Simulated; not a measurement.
# N3U2, PBE +U with spin-orbit coupling: a self-consistent calculation at fixed positions

Program: an electronic-structure code (development build), plane waves with its own PAW datasets. The cell matches entry 1539157 of the Crystallography Open Database, at 1.004 times its volume per atom.

## Input

Lengths are in Å, energies in eV and positions fractional. Keys for the starting density, mixing and convergence are left out.

```yaml
crystal:
  lattice:
    - [3.70069497, 0.0, 0.0]
    - [-1.85034748, 3.20489596, 0.0]
    - [0.0, 0.0, 5.84741846]
  atoms:
    - { symbol: "N", position: [0.3333, 0.6667, 0.655] }
    - { symbol: "N", position: [0.6667, 0.3333, 0.345] }
    - { symbol: U, position: [0.3333, 0.6667, 0.255], spin: 2, spin_axis: [-0.49999, -0.86603, 0.0] }
    - { symbol: U, position: [0.6667, 0.3333, 0.745], spin: 2, spin_axis: [1.0, 1.0e-05, 0.0] }
    - { symbol: "N", position: [0.0, 0.0, 0.0] }
kpoints:
  mp_grid: { grid: [6, 6, 3], shift: [0.0, 0.0, 0.0] }
magnetization:
  noncollinear: true
  spin_orbit: true
scf:
  occupations: { method: methfessel_paxton, width: 0.0316 }
hamiltonian:
  pseudopotentials: { kind: paw_fr }
  xc: pbe
  hubbard:
    projectors: all-electron-ortho-atomic
    sites: [{ species: U, l: f, u: 3.0, j: 0.4 }]
basis:
  ecutwfc: 420
```

## Result

- Free energy: -29506.5126 eV per cell, -5901.3025 eV per atom (its zero depends on the PAW datasets)
- Energy extrapolated to zero smearing: -29506.5126 eV per cell
- Valence electrons: 43
- k-points at the start of the run: 108
- Spin: spinor wavefunctions
- Total spin moment of the cell: about (0.0, 0.0, 0.1) μB

Electrons near each atom are the smooth valence density's integral over a sphere (radii in Å: N 1.02, U 1.40). The spheres may overlap, only waves up to 11 Å⁻¹ are summed, and the values aren't ionic charges. The spin moments are the program's own, under a smooth weight round each atom that overlaps its neighbours', so an atom can show some of a neighbour's spin and they needn't add up to the total.

| Atom | Electrons | Spin moment (x, y, z), μB |
|---|---|---|
| N 1 | 5.13 | 0.00, 0.00, 0.02 |
| N 2 | 5.13 | 0.00, 0.00, 0.02 |
| U 3 | 11.12 | 0.02, -0.01, 0.08 |
| U 4 | 11.12 | 0.02, -0.01, 0.08 |
| N 5 | 4.76 | -0.01, 0.00, -0.07 |

Eigenvalues of the Hubbard occupation matrices (spin and orbital together):

- U 3 5f: 0.04 0.05 0.05 0.05 0.06 0.06 0.06 0.07 0.08 0.09 0.17 0.18 0.83 0.86
- U 4 5f: 0.04 0.05 0.05 0.05 0.06 0.06 0.06 0.07 0.08 0.09 0.17 0.18 0.83 0.86

Long-wave Fourier components of the smooth valence density, as the integral over the cell of the density times exp(-iG·r), in electrons:

| h k l | d, Å | Re | Im |
|---|---|---|---|
| 0 0 1 | 5.847 | -1.23 | 0.00 |
| 0 1 0 | 3.205 | -6.11 | 0.00 |
| 1 0 0 | 3.205 | -6.11 | 0.00 |
| 1 -1 0 | 3.205 | -6.12 | 0.00 |
| 0 0 2 | 2.924 | -9.62 | 0.00 |
| 0 1 1 | 2.810 | 9.04 | 0.00 |
| 0 1 -1 | 2.810 | 1.66 | 0.00 |
| 1 0 1 | 2.810 | 1.66 | 0.00 |
| 1 0 -1 | 2.810 | 9.04 | 0.00 |
| 1 -1 1 | 2.810 | 9.04 | 0.00 |
| 1 -1 -1 | 2.810 | 1.66 | 0.00 |
| 0 1 2 | 2.160 | 9.44 | 0.00 |
| 0 1 -2 | 2.160 | 2.25 | 0.00 |
| 1 0 2 | 2.160 | 2.25 | 0.00 |

This state isn't known to be the ground state. An open f shell has many self-consistent states, and a run often ends in a higher one.
